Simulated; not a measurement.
# FeSc3C4, revPBE: a self-consistent calculation at fixed positions

Program: an electronic-structure code (development build), plane waves with its own PAW datasets. The cell matches entry 4109720 of the Crystallography Open Database, at 1.030 times its volume per atom.

## Input

Lengths are in Å, energies in eV and positions fractional. Keys for the starting density, mixing and convergence are left out.

```yaml
crystal:
  lattice:
    - [0.0, 4.425326, 0.0]
    - [3.402365, 0.0, 0.0]
    - [1.701182, 2.212663, -6.108027]
  atoms:
    - { symbol: Fe, position: [0.0, 0.5, 0.0] }
    - { symbol: Sc, position: [0.5, 0.0, 0.0] }
    - { symbol: Sc, position: [0.81111, 0.81111, 0.37778] }
    - { symbol: Sc, position: [0.18889, 0.18889, 0.62222] }
    - { symbol: C, position: [0.4598, 0.6252, 0.7496] }
    - { symbol: C, position: [0.7906, 0.6252, 0.7496] }
    - { symbol: C, position: [0.5402, 0.3748, 0.2504] }
    - { symbol: C, position: [0.2094, 0.3748, 0.2504] }
kpoints:
  mp_grid: { grid: [4, 6, 3], shift: [0.5, 0.5, 0.5] }
magnetization:
  spin_polarized: false
scf:
  occupations: { method: gaussian, width: 0.2548 }
  lower_state_search: "off"
hamiltonian:
  pseudopotentials: { kind: paw }
  xc: revpbe
basis:
  ecutwfc: 420
```

## Result

- Free energy: -11911.4240 eV per cell, -1488.9280 eV per atom (its zero depends on the PAW datasets)
- Energy extrapolated to zero smearing: -11911.3584 eV per cell
- Valence electrons: 65
- k-points at the start of the run: 36
- Spin: not polarised

Electrons near each atom are the smooth valence density's integral over a sphere (radii in Å: Fe 1.40, Sc 1.40, C 1.06). The spheres may overlap, only waves up to 11 Å⁻¹ are summed, and the values aren't ionic charges.

| Atom | Electrons |
|---|---|
| Fe 1 | 16.11 |
| Sc 2 | 9.92 |
| Sc 3 | 9.81 |
| Sc 4 | 9.81 |
| C 5 | 4.07 |
| C 6 | 4.07 |
| C 7 | 4.07 |
| C 8 | 4.07 |

Long-wave Fourier components of the smooth valence density, as its integral over the cell times exp(-iG·r), in electrons:

| h k l | d, Å | Re | Im |
|---|---|---|---|
| 0 0 1 | 6.108 | 10.5 | 0.00 |
| 1 0 0 | 4.161 | 7.04 | 0.00 |
| 1 0 1 | 4.161 | 7.04 | 0.00 |
| 0 1 0 | 3.278 | -7.35 | 0.00 |
| 0 1 1 | 3.278 | -7.35 | 0.00 |
| 0 0 2 | 3.054 | 8.93 | 0.00 |
| 1 0 2 | 2.997 | -3.18 | 0.00 |
| 1 0 -1 | 2.997 | -3.18 | 0.00 |
| 1 -1 0 | 2.697 | -0.67 | 0.00 |
| 1 1 1 | 2.697 | -0.67 | 0.00 |
| 0 1 2 | 2.611 | -9.23 | 0.00 |
| 0 1 -1 | 2.611 | -9.23 | 0.00 |
| 1 1 2 | 2.467 | -22.9 | 0.00 |
| 1 -1 1 | 2.467 | -22.9 | 0.00 |

This state isn't known to be the ground state.
